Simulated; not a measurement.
# Hg4S4Cl4Ni4, r2SCAN: a self-consistent calculation at fixed positions

Program: an electronic-structure code (development build), plane waves with its own PAW datasets. The cell is a known structure type with other elements put in, at an estimated volume. It was generated, and needn't be a real material.

## Input

Lengths are in Å, energies in eV and positions fractional. Keys for the starting density, mixing and convergence are left out.

```yaml
crystal:
  lattice:
    - [9.907461, 0.0, 0.0]
    - [0.0, 8.873726, 0.0]
    - [0.0, 0.0, 4.112092]
  atoms:
    - { symbol: Hg, position: [0.25, 0.7172, 0.5] }
    - { symbol: Hg, position: [0.75, 0.2828, 0.5] }
    - { symbol: S, position: [0.0072, 0.7238, 0.5] }
    - { symbol: S, position: [0.9928, 0.2762, 0.5] }
    - { symbol: S, position: [0.5072, 0.2762, 0.5] }
    - { symbol: S, position: [0.4928, 0.7238, 0.5] }
    - { symbol: Hg, position: [0.5, 0.5, 0.5] }
    - { symbol: Hg, position: [0.0, 0.5, 0.5] }
    - { symbol: Cl, position: [0.25, 0.0495, 0.0] }
    - { symbol: Cl, position: [0.75, 0.9505, 0.0] }
    - { symbol: Cl, position: [0.25, 0.4743, 0.0] }
    - { symbol: Cl, position: [0.75, 0.5257, 0.0] }
    - { symbol: Ni, position: [0.0825, 0.3032, 0.0] }
    - { symbol: Ni, position: [0.9175, 0.6968, 0.0] }
    - { symbol: Ni, position: [0.5825, 0.6968, 0.0] }
    - { symbol: Ni, position: [0.4175, 0.3032, 0.0] }
kpoints:
  mp_grid: { grid: [2, 2, 5], shift: [0.0, 0.0, 0.5] }
magnetization:
  spin_polarized: false
scf:
  occupations: { method: fermi_dirac }
  lower_state_search: "off"
hamiltonian:
  pseudopotentials: { kind: paw }
  xc: r2scan
basis:
  ecutwfc: 500
```

## Result

- Free energy: -86645.5278 eV per cell, -5415.3455 eV per atom (its zero depends on the PAW datasets)
- Energy extrapolated to zero smearing: -86645.2117 eV per cell
- Valence electrons: 204
- k-points at the start of the run: 12
- Spin: not polarised

Electrons near each atom are the smooth valence density's integral over a sphere (radii in Å: Hg 1.40, S 1.32, Cl 1.28, Ni 1.38). The spheres may overlap, only waves up to 11 Å⁻¹ are summed, and the values aren't ionic charges.

| Atom | Electrons |
|---|---|
| Hg 1 | 18.62 |
| Hg 2 | 18.62 |
| S 3 | 6.09 |
| S 4 | 6.09 |
| S 5 | 6.09 |
| S 6 | 6.09 |
| Hg 7 | 19.58 |
| Hg 8 | 19.58 |
| Cl 9 | 6.10 |
| Cl 10 | 6.10 |
| Cl 11 | 6.35 |
| Cl 12 | 6.35 |
| Ni 13 | 17.63 |
| Ni 14 | 17.63 |
| Ni 15 | 17.63 |
| Ni 16 | 17.63 |

Long-wave Fourier components of the smooth valence density, as its integral over the cell times exp(-iG·r), in electrons:

| h k l | d, Å | Re | Im |
|---|---|---|---|
| 0 1 0 | 8.874 | -71.5 | 0.00 |
| 1 1 0 | 6.610 | -1.38 | 0.00 |
| 1 -1 0 | 6.610 | 1.38 | 0.00 |
| 2 0 0 | 4.954 | 28.3 | 0.00 |
| 0 2 0 | 4.437 | -43.4 | 0.00 |
| 2 1 0 | 4.325 | -37.8 | 0.00 |
| 2 -1 0 | 4.325 | -37.8 | 0.00 |
| 0 0 1 | 4.112 | 4.32 | 0.00 |
| 1 2 0 | 4.049 | 3.54 | 0.00 |
| 1 -2 0 | 4.049 | -3.54 | 0.00 |
| 0 1 1 | 3.731 | 17.4 | 0.00 |
| 0 1 -1 | 3.731 | 17.4 | 0.00 |
| 1 1 1 | 3.492 | -58.9 | 0.00 |
| 1 1 -1 | 3.492 | -58.9 | 0.00 |

This state isn't known to be the ground state.
